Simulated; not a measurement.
# Mn3ZnN, BLYP: a self-consistent calculation at fixed positions

Program: an electronic-structure code (development build), plane waves with its own PAW datasets. The cell matches entry 1009051 of the Crystallography Open Database, at 1.009 times its volume per atom.

## Input

Lengths are in Å, energies in eV and positions fractional. Keys for the starting density, mixing and convergence are left out.

```yaml
crystal:
  lattice:
    - [3.913724, 0.0, 0.0]
    - [0.0, 3.913724, 0.0]
    - [0.0, 0.0, 3.913724]
  atoms:
    - { symbol: Mn, position: [0.0, 0.5, 0.5] }
    - { symbol: Mn, position: [0.5, 0.0, 0.5] }
    - { symbol: Mn, position: [0.5, 0.5, 0.0] }
    - { symbol: Zn, position: [0.0, 0.0, 0.0] }
    - { symbol: "N", position: [0.5, 0.5, 0.5] }
kpoints:
  mp_grid: { grid: [5, 5, 5], shift: [0.5, 0.5, 0.5] }
magnetization:
  spin_polarized: false
scf:
  occupations: { method: fermi_dirac }
  lower_state_search: "off"
hamiltonian:
  pseudopotentials: { kind: paw }
  xc: blyp
basis:
  ecutwfc: 420
```

## Result

- Free energy: -15432.3673 eV per cell, -3086.4735 eV per atom (its zero depends on the PAW datasets)
- Energy extrapolated to zero smearing: -15432.2094 eV per cell
- Valence electrons: 62
- k-points at the start of the run: 10
- Spin: not polarised

Electrons near each atom are the smooth valence density's integral over a sphere (radii in Å: Mn 1.40, Zn 1.40, N 1.02). The spheres may overlap, only waves up to 11 Å⁻¹ are summed, and the values aren't ionic charges.

| Atom | Electrons |
|---|---|
| Mn 1 | 14.89 |
| Mn 2 | 14.89 |
| Mn 3 | 14.89 |
| Zn 4 | 11.40 |
| N 5 | 5.17 |

Long-wave Fourier components of the smooth valence density, as its integral over the cell times exp(-iG·r), in electrons:

| h k l | d, Å | Re | Im |
|---|---|---|---|
| 0 0 1 | 3.914 | -6.23 | 0.00 |
| 0 1 0 | 3.914 | -6.23 | 0.00 |
| 1 0 0 | 3.914 | -6.23 | 0.00 |
| 0 1 1 | 2.767 | 1.27 | 0.00 |
| 0 1 -1 | 2.767 | 1.27 | 0.00 |
| 1 0 1 | 2.767 | 1.27 | 0.00 |
| 1 0 -1 | 2.767 | 1.27 | 0.00 |
| 1 1 0 | 2.767 | 1.27 | 0.00 |
| 1 -1 0 | 2.767 | 1.27 | 0.00 |
| 1 1 1 | 2.260 | 29.7 | 0.00 |
| 1 1 -1 | 2.260 | 29.7 | 0.00 |
| 1 -1 1 | 2.260 | 29.7 | 0.00 |
| 1 -1 -1 | 2.260 | 29.7 | 0.00 |
| 0 0 2 | 1.957 | 30.3 | 0.00 |

This state isn't known to be the ground state.
